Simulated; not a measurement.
# Pd5Ce, PBE: a self-consistent calculation at fixed positions

Program: an electronic-structure code (development build), plane waves with its own PAW datasets. The cell matches entry 1525516 of the Crystallography Open Database, at 0.966 times its volume per atom.

## Input

Lengths are in Å, energies in eV and positions fractional. Keys for the starting density, mixing and convergence are left out.

```yaml
crystal:
  lattice:
    - [5.31075261, 0.0, 0.0]
    - [-2.6553763, 4.59924223, 0.0]
    - [0.0, 0.0, 4.12860853]
  atoms:
    - { symbol: Pd, position: [0.3333, 0.6667, 0.0] }
    - { symbol: Pd, position: [0.6666, 0.3333, 0.0] }
    - { symbol: Ce, position: [0.0, 0.0, 0.0] }
    - { symbol: Pd, position: [0.5, 0.0, 0.5] }
    - { symbol: Pd, position: [0.5, 0.5, 0.5] }
    - { symbol: Pd, position: [0.0, 0.5, 0.5] }
kpoints:
  mp_grid: { grid: [4, 4, 4], shift: [0.0, 0.0, 0.5] }
magnetization:
  spin_polarized: true
scf:
  occupations: { method: fermi_dirac }
hamiltonian:
  pseudopotentials: { kind: paw }
  xc: pbe
basis:
  ecutwfc: 420
```

## Result

- Free energy: -41442.2876 eV per cell, -6907.0479 eV per atom (its zero depends on the PAW datasets)
- Energy extrapolated to zero smearing: -41442.1275 eV per cell
- Valence electrons: 102
- k-points at the start of the run: 14
- Spin: collinear
- Total spin moment of the cell: about 0.4 μB

Electrons near each atom are the smooth valence density's integral over a sphere (radii in Å: Pd 1.40, Ce 1.40). The spheres may overlap, only waves up to 11 Å⁻¹ are summed, and the values aren't ionic charges. The spin moments are the program's own, from other spheres that don't overlap.

| Atom | Electrons | Spin moment, μB |
|---|---|---|
| Pd 1 | 17.61 | -0.03 |
| Pd 2 | 17.61 | -0.03 |
| Ce 3 | 9.27 | 0.53 |
| Pd 4 | 17.59 | -0.03 |
| Pd 5 | 17.58 | -0.03 |
| Pd 6 | 17.58 | -0.03 |

Long-wave Fourier components of the smooth valence density, as the integral over the cell of the density times exp(-iG·r), in electrons:

| h k l | d, Å | Re | Im |
|---|---|---|---|
| 1 0 0 | 4.599 | -22.0 | 0.00 |
| 1 -1 0 | 4.599 | -22.0 | 0.00 |
| 0 1 0 | 4.599 | -22.0 | 0.00 |
| 0 0 1 | 4.129 | -7.15 | 0.00 |
| 1 0 1 | 3.072 | 4.73 | 0.00 |
| 1 0 -1 | 3.072 | 4.73 | 0.00 |
| 1 -1 1 | 3.072 | 4.73 | 0.00 |
| 1 -1 -1 | 3.072 | 4.73 | 0.00 |
| 0 1 1 | 3.072 | 4.74 | 0.00 |
| 0 1 -1 | 3.072 | 4.74 | 0.00 |
| 2 -1 0 | 2.655 | 13.9 | 0.01 |
| 1 1 0 | 2.655 | 13.9 | 0.01 |
| 1 -2 0 | 2.655 | 13.9 | 0.01 |
| 2 0 0 | 2.300 | 20.3 | -0.01 |

This state isn't known to be the ground state. An open f shell has many self-consistent states, and a run often ends in a higher one.
